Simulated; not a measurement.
# As4Mn4Yb2, PBE: a self-consistent calculation at fixed positions

Program: an electronic-structure code (development build), plane waves with its own PAW datasets. The cell is strained, with displaced atoms. It was generated, and needn't be a real material.

## Input

Lengths are in Å, energies in eV and positions fractional. Keys for the starting density, mixing and convergence are left out.

```yaml
crystal:
  lattice:
    - [6.324894, 3.710756, 0.034102]
    - [-2.02929, 3.573909, -0.082663]
    - [2.244011, 3.540586, 7.17418]
  atoms:
    - { symbol: As, position: [0.04741, 0.285008, 0.260802] }
    - { symbol: As, position: [0.563049, 0.827635, 0.274882] }
    - { symbol: As, position: [0.445333, 0.146502, 0.722607] }
    - { symbol: As, position: [0.93749, 0.635777, 0.749309] }
    - { symbol: Mn, position: [0.360748, 0.667352, 0.638288] }
    - { symbol: Mn, position: [0.877941, 0.194808, 0.58509] }
    - { symbol: Mn, position: [0.117482, 0.801352, 0.406429] }
    - { symbol: Mn, position: [0.619663, 0.299164, 0.36233] }
    - { symbol: Yb, position: [0.006281, 0.985394, 0.005525] }
    - { symbol: Yb, position: [0.537309, 0.51819, 0.017934] }
kpoints:
  mp_grid: { grid: [3, 5, 3], shift: [0.0, 0.5, 0.0] }
magnetization:
  spin_polarized: true
scf:
  occupations: { method: gaussian, width: 0.1239 }
hamiltonian:
  pseudopotentials: { kind: paw }
  xc: pbe
basis:
  ecutwfc: 420
```

## Result

- Free energy: -62613.3976 eV per cell, -6261.3398 eV per atom (its zero depends on the PAW datasets)
- Energy extrapolated to zero smearing: -62613.3818 eV per cell
- Valence electrons: 168
- k-points at the start of the run: 23
- Spin: collinear
- Total spin moment of the cell: about -0.1 μB

Electrons near each atom are the smooth valence density's integral over a sphere (radii in Å: As 1.40, Mn 1.40, Yb 1.40). The spheres may overlap, only waves up to 11 Å⁻¹ are summed, and the values aren't ionic charges. The spin moments are the program's own, from other spheres that don't overlap.

| Atom | Electrons | Spin moment, μB |
|---|---|---|
| As 1 | 14.36 | 0.01 |
| As 2 | 14.48 | 0.00 |
| As 3 | 14.33 | 0.02 |
| As 4 | 14.27 | 0.00 |
| Mn 5 | 14.35 | -3.35 |
| Mn 6 | 14.30 | -3.38 |
| Mn 7 | 14.34 | 3.31 |
| Mn 8 | 14.51 | 3.17 |
| Yb 9 | 22.02 | 0.01 |
| Yb 10 | 22.03 | 0.07 |

Long-wave Fourier components of the smooth valence density, as its integral over the cell times exp(-iG·r), in electrons:

| h k l | d, Å | Re | Im |
|---|---|---|---|
| 0 0 1 | 7.194 | -3.11 | -3.85 |
| 1 0 1 | 6.558 | 5.44 | 5.90 |
| 1 0 0 | 6.508 | 2.02 | 5.22 |
| 1 0 2 | 4.031 | 6.19 | 7.21 |
| 1 0 -1 | 3.996 | -6.24 | 2.87 |
| 0 1 0 | 3.991 | 0.66 | 1.35 |
| 0 1 1 | 3.909 | -7.30 | 1.58 |
| 2 0 1 | 3.666 | -29.8 | -15.1 |
| 1 1 1 | 3.606 | -9.60 | -14.3 |
| 0 0 2 | 3.597 | -1.86 | -3.67 |
| 1 -1 0 | 3.561 | 10.7 | -3.16 |
| 2 0 2 | 3.279 | 46.3 | -9.50 |
| 1 1 0 | 3.262 | 40.8 | -6.62 |
| 2 0 0 | 3.254 | 64.7 | -8.56 |

This state isn't known to be the ground state.
